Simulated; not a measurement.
# Rh4Ru2, r2SCAN: a self-consistent calculation at fixed positions

Program: an electronic-structure code (development build), plane waves with its own PAW datasets. The cell is disordered. It was generated, and needn't be a real material.

## Input

Lengths are in Å, energies in eV and positions fractional. Keys for the starting density, mixing and convergence are left out.

```yaml
crystal:
  lattice:
    - [3.835936, 0.570557, 0.629561]
    - [0.046146, 4.045117, -0.852166]
    - [0.748853, 0.324834, 4.910821]
  atoms:
    - { symbol: Rh, position: [0.260434, 0.089051, 0.881805] }
    - { symbol: Rh, position: [0.84492, 0.769403, 0.792771] }
    - { symbol: Rh, position: [0.070072, 0.608503, 0.273722] }
    - { symbol: Rh, position: [0.05659, 0.146848, 0.495751] }
    - { symbol: Ru, position: [0.447792, 0.505874, 0.621991] }
    - { symbol: Ru, position: [0.636161, 0.252797, 0.138916] }
kpoints:
  mp_grid: { grid: [5, 5, 4], shift: [0.0, 0.5, 0.5] }
magnetization:
  spin_polarized: false
scf:
  occupations: { method: methfessel_paxton, width: 0.0846 }
  lower_state_search: "off"
hamiltonian:
  pseudopotentials: { kind: paw }
  xc: r2scan
basis:
  ecutwfc: 500
```

## Result

- Free energy: -37434.8862 eV per cell, -6239.1477 eV per atom (its zero depends on the PAW datasets)
- Energy extrapolated to zero smearing: -37434.8863 eV per cell
- Valence electrons: 100
- k-points at the start of the run: 50
- Spin: not polarised

Electrons near each atom are the smooth valence density's integral over a sphere (radii in Å: Rh 1.40, Ru 1.40). The spheres may overlap, only waves up to 11 Å⁻¹ are summed, and the values aren't ionic charges.

| Atom | Electrons |
|---|---|
| Rh 1 | 17.47 |
| Rh 2 | 17.51 |
| Rh 3 | 17.07 |
| Rh 4 | 17.30 |
| Ru 5 | 16.19 |
| Ru 6 | 16.06 |

Long-wave Fourier components of the smooth valence density, as its integral over the cell times exp(-iG·r), in electrons:

| h k l | d, Å | Re | Im |
|---|---|---|---|
| 0 0 1 | 4.643 | -3.03 | 7.69 |
| 0 1 0 | 4.032 | -1.79 | -7.66 |
| 1 0 0 | 3.673 | 10.8 | -6.77 |
| 1 0 1 | 3.513 | -6.68 | -0.12 |
| 0 1 -1 | 3.371 | 17.9 | -10.0 |
| 1 1 0 | 2.986 | 0.71 | 6.71 |
| 0 1 1 | 2.797 | 0.97 | 8.16 |
| 1 1 1 | 2.682 | 0.06 | -0.45 |
| 1 -1 1 | 2.616 | -9.39 | 12.5 |
| 1 -1 0 | 2.507 | 12.6 | -11.8 |
| 1 0 -1 | 2.500 | -8.07 | 9.74 |
| 1 1 -1 | 2.369 | -17.4 | 10.2 |
| 1 0 2 | 2.352 | 6.20 | 9.05 |
| 0 0 2 | 2.321 | -7.03 | 0.89 |

This state isn't known to be the ground state.
